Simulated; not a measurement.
# Fe2Cl2O6B6, r2SCAN: a self-consistent calculation at fixed positions

Program: an electronic-structure code (development build), plane waves with its own PAW datasets. The cell is a known structure type with other elements put in, at an estimated volume. It was generated, and needn't be a real material.

## Input

Lengths are in Å, energies in eV and positions fractional. Keys for the starting density, mixing and convergence are left out.

```yaml
crystal:
  lattice:
    - [7.023958, 0.0, 0.0]
    - [-3.511979, 6.082927, 0.0]
    - [0.0, 0.0, 5.917186]
  atoms:
    - { symbol: Fe, position: [0.6667, 0.3333, 0.28987] }
    - { symbol: Fe, position: [0.3334, 0.6667, 0.78987] }
    - { symbol: Cl, position: [0.6667, 0.3333, 0.6626] }
    - { symbol: Cl, position: [0.3334, 0.6667, 0.1626] }
    - { symbol: O, position: [0.8637, 0.7274, 0.0581] }
    - { symbol: O, position: [0.1363, 0.8637, 0.5581] }
    - { symbol: O, position: [0.2726, 0.1363, 0.0581] }
    - { symbol: O, position: [0.1363, 0.2726, 0.5581] }
    - { symbol: O, position: [0.8637, 0.1363, 0.0581] }
    - { symbol: O, position: [0.7274, 0.8637, 0.5581] }
    - { symbol: B, position: [0.7935, 0.5869, 0.1828] }
    - { symbol: B, position: [0.2066, 0.7935, 0.6828] }
    - { symbol: B, position: [0.4131, 0.2066, 0.1828] }
    - { symbol: B, position: [0.2065, 0.4131, 0.6828] }
    - { symbol: B, position: [0.7934, 0.2065, 0.1828] }
    - { symbol: B, position: [0.5869, 0.7934, 0.6828] }
kpoints:
  mp_grid: { grid: [3, 3, 3], shift: [0.0, 0.0, 0.5] }
magnetization:
  spin_polarized: false
scf:
  occupations: { method: methfessel_paxton, width: 0.0981 }
  lower_state_search: "off"
hamiltonian:
  pseudopotentials: { kind: paw }
  xc: r2scan
basis:
  ecutwfc: 500
```

## Result

- Free energy: -15475.0387 eV per cell, -967.1899 eV per atom (its zero depends on the PAW datasets)
- Energy extrapolated to zero smearing: -15475.0387 eV per cell
- Valence electrons: 100
- k-points at the start of the run: 14
- Spin: not polarised

Electrons near each atom are the smooth valence density's integral over a sphere (radii in Å: Fe 1.40, Cl 1.28, O 0.95, B 1.15). The spheres may overlap, only waves up to 11 Å⁻¹ are summed, and the values aren't ionic charges.

| Atom | Electrons |
|---|---|
| Fe 1 | 17.10 |
| Fe 2 | 17.10 |
| Cl 3 | 6.13 |
| Cl 4 | 6.13 |
| O 5 | 5.93 |
| O 6 | 5.93 |
| O 7 | 5.93 |
| O 8 | 5.93 |
| O 9 | 5.93 |
| O 10 | 5.93 |
| B 11 | 5.21 |
| B 12 | 5.21 |
| B 13 | 5.21 |
| B 14 | 5.21 |
| B 15 | 5.21 |
| B 16 | 5.21 |

Long-wave Fourier components of the smooth valence density, as its integral over the cell times exp(-iG·r), in electrons:

| h k l | d, Å | Re | Im |
|---|---|---|---|
| 0 1 0 | 6.083 | -8.48 | 0.00 |
| 1 0 0 | 6.083 | -8.49 | 0.01 |
| 1 -1 0 | 6.083 | -8.49 | 0.01 |
| 0 1 1 | 4.242 | -21.9 | 2.83 |
| 0 1 -1 | 4.242 | 21.9 | 2.83 |
| 1 0 1 | 4.242 | 21.9 | -2.83 |
| 1 0 -1 | 4.242 | -21.9 | -2.82 |
| 1 -1 1 | 4.242 | -21.9 | 2.83 |
| 1 -1 -1 | 4.242 | 21.9 | 2.82 |
| 1 1 0 | 3.512 | 25.2 | -0.01 |
| 1 -2 0 | 3.512 | 25.2 | -0.01 |
| 2 -1 0 | 3.512 | 25.2 | -0.02 |
| 0 2 0 | 3.042 | -29.6 | 0.00 |
| 2 0 0 | 3.042 | -29.6 | 0.01 |

This state isn't known to be the ground state.
